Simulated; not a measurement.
# Li2TeO2, PBE: a self-consistent calculation at fixed positions

Program: an electronic-structure code (development build), plane waves with its own PAW datasets. The cell is a known structure type with other elements put in, then strained and with its atoms displaced. It was generated, and needn't be a real material.

## Input

Lengths are in Å, energies in eV and positions fractional. Keys for the starting density, mixing and convergence are left out.

```yaml
crystal:
  lattice:
    - [3.20986, 5.523666, 0.004981]
    - [-3.072875, 5.444578, 0.096699]
    - [-0.065512, 0.041931, 4.77812]
  atoms:
    - { symbol: Li, position: [0.336111, 0.331275, 0.273814] }
    - { symbol: Li, position: [0.665711, 0.664947, 0.722751] }
    - { symbol: Te, position: [0.000181, 0.003731, 0.998826] }
    - { symbol: O, position: [0.998408, 0.003686, 0.387313] }
    - { symbol: O, position: [0.003505, 0.995304, 0.613569] }
kpoints:
  mp_grid: { grid: [3, 4, 4], shift: [0.0, 0.5, 0.0] }
magnetization:
  spin_polarized: false
scf:
  occupations: { method: fermi_dirac }
  lower_state_search: "off"
hamiltonian:
  pseudopotentials: { kind: paw }
  xc: pbe
basis:
  ecutwfc: 420
```

## Result

- Free energy: -8513.3745 eV per cell, -1702.6749 eV per atom (its zero depends on the PAW datasets)
- Energy extrapolated to zero smearing: -8513.3188 eV per cell
- Valence electrons: 34
- k-points at the start of the run: 24
- Spin: not polarised

Electrons near each atom are the smooth valence density's integral over a sphere (radii in Å: Li 1.40, Te 1.40, O 0.95). The spheres may overlap, only waves up to 11 Å⁻¹ are summed, and the values aren't ionic charges.

| Atom | Electrons |
|---|---|
| Li 1 | 2.17 |
| Li 2 | 2.17 |
| Te 3 | 14.63 |
| O 4 | 6.76 |
| O 5 | 6.76 |

Long-wave Fourier components of the smooth valence density, as its integral over the cell times exp(-iG·r), in electrons:

| h k l | d, Å | Re | Im |
|---|---|---|---|
| 1 0 0 | 5.510 | 21.8 | -0.07 |
| 1 1 0 | 5.482 | 21.8 | -0.37 |
| 0 1 0 | 5.390 | 21.7 | -0.30 |
| 0 0 1 | 4.776 | 4.18 | 0.10 |
| 1 0 -1 | 3.638 | 7.08 | -0.12 |
| 0 1 1 | 3.636 | 0.59 | -0.25 |
| 1 1 1 | 3.635 | 7.14 | -0.09 |
| 1 0 1 | 3.581 | 0.86 | 0.11 |
| 1 1 -1 | 3.568 | 0.75 | -0.33 |
| 0 1 -1 | 3.516 | 7.14 | -0.36 |
| 2 1 0 | 3.194 | 22.2 | -0.32 |
| 1 -1 0 | 3.140 | 22.0 | 0.06 |
| 1 2 0 | 3.124 | 21.9 | -0.38 |
| 2 0 0 | 2.755 | 15.0 | -0.10 |

This state isn't known to be the ground state.
